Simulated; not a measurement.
# Ru2F6, a composed functional: a self-consistent calculation at fixed positions

Program: an electronic-structure code (development build), plane waves with its own PAW datasets. The cell is strained, with displaced atoms. It was generated, and needn't be a real material.

## Input

Lengths are in Å, energies in eV and positions fractional. Keys for the starting density, mixing and convergence are left out.

```yaml
crystal:
  lattice:
    - [-0.031335, -2.822768, 4.145846]
    - [2.402926, -1.659057, -4.181437]
    - [3.15383, 1.624469, 4.116605]
  atoms:
    - { symbol: Ru, position: [0.019816, 0.023949, 0.002175] }
    - { symbol: Ru, position: [0.494512, 0.503093, 0.51635] }
    - { symbol: F, position: [0.343535, 0.883811, 0.822729] }
    - { symbol: F, position: [0.164446, 0.319472, 0.77673] }
    - { symbol: F, position: [0.761904, 0.610259, 0.759543] }
    - { symbol: F, position: [0.544981, 0.042311, 0.260109] }
    - { symbol: F, position: [0.911675, 0.755508, 0.241109] }
    - { symbol: F, position: [0.284382, 0.398178, 0.219331] }
kpoints:
  mp_grid: { grid: [3, 3, 2], shift: [0, 0, 0] }
magnetization:
  spin_polarized: false
scf:
  occupations: { method: fermi_dirac, width: 0.0326 }
hamiltonian:
  pseudopotentials: { kind: paw }
  xc: { preset: r2scan0, exx: 0.381 }
basis:
  ecutwfc: 500
```

## Result

The hybrid ran on the mesh above. Its free energy and density were then corrected to a 4×4×4 mesh, by adding the change that an r2SCAN run showed between the two meshes.

- Free energy: -16626.4110 eV per cell, -2078.3014 eV per atom (its zero depends on the PAW datasets)
- Valence electrons: 74
- k-points at the start of the run: 10
- Spin: not polarised

Electrons near each atom are the smooth valence density's integral over a sphere (radii in Å: Ru 1.40, F 0.96). The spheres may overlap, only waves up to 11 Å⁻¹ are summed, and the values aren't ionic charges.

| Atom | Electrons |
|---|---|
| Ru 1 | 15.42 |
| Ru 2 | 15.28 |
| F 3 | 6.86 |
| F 4 | 6.92 |
| F 5 | 6.78 |
| F 6 | 6.72 |
| F 7 | 6.78 |
| F 8 | 6.78 |

Long-wave Fourier components of the smooth valence density, as its integral over the cell times exp(-iG·r), in electrons:

| h k l | d, Å | Re | Im |
|---|---|---|---|
| 0 0 1 | 4.643 | 5.36 | 0.38 |
| 0 1 0 | 4.243 | -1.68 | 1.90 |
| 1 0 0 | 4.151 | -1.97 | -7.15 |
| 1 -1 1 | 4.150 | -0.15 | 0.90 |
| 1 -1 0 | 3.739 | 24.9 | -1.59 |
| 0 1 -1 | 3.696 | 22.8 | 4.70 |
| 1 0 1 | 3.693 | 23.9 | -3.56 |
| 0 1 1 | 2.766 | 16.4 | -5.63 |
| 1 0 -1 | 2.716 | 14.3 | -5.13 |
| 1 -1 2 | 2.698 | 13.8 | -4.36 |
| 1 -2 1 | 2.549 | 3.55 | 2.23 |
| 1 1 0 | 2.535 | -0.56 | 0.37 |
| 2 -1 1 | 2.508 | 3.96 | -0.70 |
| 1 -1 -1 | 2.372 | -0.52 | -0.49 |

This state isn't known to be the ground state.
